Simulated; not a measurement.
# N2Ag2O2C2, a composed functional: a self-consistent calculation at fixed positions

Program: an electronic-structure code (development build), plane waves with its own PAW datasets. The cell is strained, with displaced atoms. It was generated, and needn't be a real material.

## Input

Lengths are in Å, energies in eV and positions fractional. Keys for the starting density, mixing and convergence are left out.

```yaml
crystal:
  lattice:
    - [5.422237, -0.010158, -0.004558]
    - [-0.011826, 6.307047, 0.014344]
    - [-0.002845, 0.00769, 3.384524]
  atoms:
    - { symbol: "N", position: [0.787553, 0.248451, 0.211036] }
    - { symbol: "N", position: [0.206953, 0.761731, 0.783645] }
    - { symbol: Ag, position: [0.996839, 0.997449, 0.001989] }
    - { symbol: Ag, position: [6.0e-05, 0.493575, 0.999336] }
    - { symbol: O, position: [0.374327, 0.250179, 0.445422] }
    - { symbol: O, position: [0.621409, 0.754045, 0.551894] }
    - { symbol: C, position: [0.572341, 0.249763, 0.327416] }
    - { symbol: C, position: [0.422531, 0.746808, 0.669319] }
kpoints:
  mp_grid: { grid: [2, 2, 3], shift: [0, 0, 0] }
magnetization:
  spin_polarized: false
scf:
  occupations: { method: cold, width: 0.0129 }
hamiltonian:
  pseudopotentials: { kind: paw }
  xc: { preset: r2scan0, exx: 0.262 }
basis:
  ecutwfc: 500
```

## Result

The hybrid ran on the mesh above. Its free energy and density were then corrected to a 4×3×5 mesh, by adding the change that an r2SCAN run showed between the two meshes.

- Free energy: -17611.8511 eV per cell, -2201.4814 eV per atom (its zero depends on the PAW datasets)
- Valence electrons: 68
- k-points at the start of the run: 8
- Spin: not polarised

Electrons near each atom are the smooth valence density's integral over a sphere (radii in Å: N 1.02, Ag 1.40, O 0.95, C 1.06). The spheres may overlap, only waves up to 11 Å⁻¹ are summed, and the values aren't ionic charges.

| Atom | Electrons |
|---|---|
| N 1 | 5.41 |
| N 2 | 5.39 |
| Ag 3 | 18.18 |
| Ag 4 | 18.11 |
| O 5 | 6.10 |
| O 6 | 6.09 |
| C 7 | 5.68 |
| C 8 | 5.64 |

Long-wave Fourier components of the smooth valence density, as its integral over the cell times exp(-iG·r), in electrons:

| h k l | d, Å | Re | Im |
|---|---|---|---|
| 0 1 0 | 6.307 | 0.49 | -0.43 |
| 1 0 0 | 5.422 | 21.9 | 0.17 |
| 1 -1 0 | 4.119 | -3.25 | 0.45 |
| 1 1 0 | 4.104 | 3.33 | -0.13 |
| 0 0 1 | 3.385 | 17.8 | -0.18 |
| 0 2 0 | 3.154 | 5.53 | 2.09 |
| 0 1 1 | 2.988 | -13.2 | -0.47 |
| 0 1 -1 | 2.977 | 13.1 | -0.49 |
| 1 0 -1 | 2.873 | 26.5 | 0.38 |
| 1 0 1 | 2.869 | 38.2 | 0.53 |
| 1 -2 0 | 2.730 | 31.0 | -1.03 |
| 1 2 0 | 2.722 | 31.6 | 1.64 |
| 2 0 0 | 2.711 | 20.0 | 0.33 |
| 1 -1 -1 | 2.620 | -2.85 | 0.53 |

This state isn't known to be the ground state.
